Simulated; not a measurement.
# PuO2, r2SCAN: a self-consistent calculation at fixed positions

Program: an electronic-structure code (development build), plane waves with its own PAW datasets. The cell is a known structure type with other elements put in, at an estimated volume. It was generated, and needn't be a real material.

## Input

Lengths are in Å, energies in eV and positions fractional. Keys for the starting density, mixing and convergence are left out.

```yaml
crystal:
  lattice:
    - [0.0, 2.70666929, 2.70666929]
    - [2.70666929, 0.0, 2.70666929]
    - [2.70666929, 2.70666929, 0.0]
  atoms:
    - { symbol: Pu, position: [0.0, 0.0, 0.0], spin: 4.0 }
    - { symbol: O, position: [0.25, 0.25, 0.25] }
    - { symbol: O, position: [0.75, 0.75, 0.75] }
kpoints:
  mp_grid: { grid: [6, 6, 6], shift: [0.0, 0.0, 0.0] }
magnetization:
  spin_polarized: true
scf:
  occupations: { method: fermi_dirac, width: 0.0473 }
hamiltonian:
  pseudopotentials: { kind: paw }
  xc: r2scan
basis:
  ecutwfc: 500
```

## Result

- Free energy: -16221.1543 eV per cell, -5407.0514 eV per atom (its zero depends on the PAW datasets)
- Energy extrapolated to zero smearing: -16221.1540 eV per cell
- Valence electrons: 28
- k-points at the start of the run: 112 (the crystal's symmetry wasn't imposed)
- Spin: collinear
- Total spin moment of the cell: about 4.0 μB

Electrons near each atom are the smooth valence density's integral over a sphere (radii in Å: Pu 1.40, O 0.95). The spheres may overlap, only waves up to 11 Å⁻¹ are summed, and the values aren't ionic charges. The spin moments are the program's own, from other spheres that don't overlap.

| Atom | Electrons | Spin moment, μB |
|---|---|---|
| Pu 1 | 13.20 | 3.67 |
| O 2 | 5.76 | -0.03 |
| O 3 | 5.76 | -0.03 |

Long-wave Fourier components of the smooth valence density, as the integral over the cell of the density times exp(-iG·r), in electrons:

| h k l | d, Å | Re | Im |
|---|---|---|---|
| 0 0 1 | 3.125 | 7.79 | 0.00 |
| 0 1 0 | 3.125 | 7.77 | 0.00 |
| 1 0 0 | 3.125 | 7.77 | 0.00 |
| 1 1 1 | 3.125 | 7.77 | 0.00 |
| 0 1 1 | 2.707 | -2.13 | 0.00 |
| 1 0 1 | 2.707 | -2.13 | 0.00 |
| 1 1 0 | 2.707 | -2.13 | 0.00 |
| 0 1 -1 | 1.914 | 8.75 | 0.00 |
| 1 0 -1 | 1.914 | 8.75 | 0.00 |
| 1 1 2 | 1.914 | 8.75 | 0.00 |
| 1 2 1 | 1.914 | 8.77 | 0.00 |
| 1 -1 0 | 1.914 | 8.77 | 0.00 |
| 2 1 1 | 1.914 | 8.77 | 0.00 |
| 0 1 2 | 1.632 | 1.72 | 0.00 |

This state isn't known to be the ground state. An open f shell has many self-consistent states, and a run often ends in a higher one.
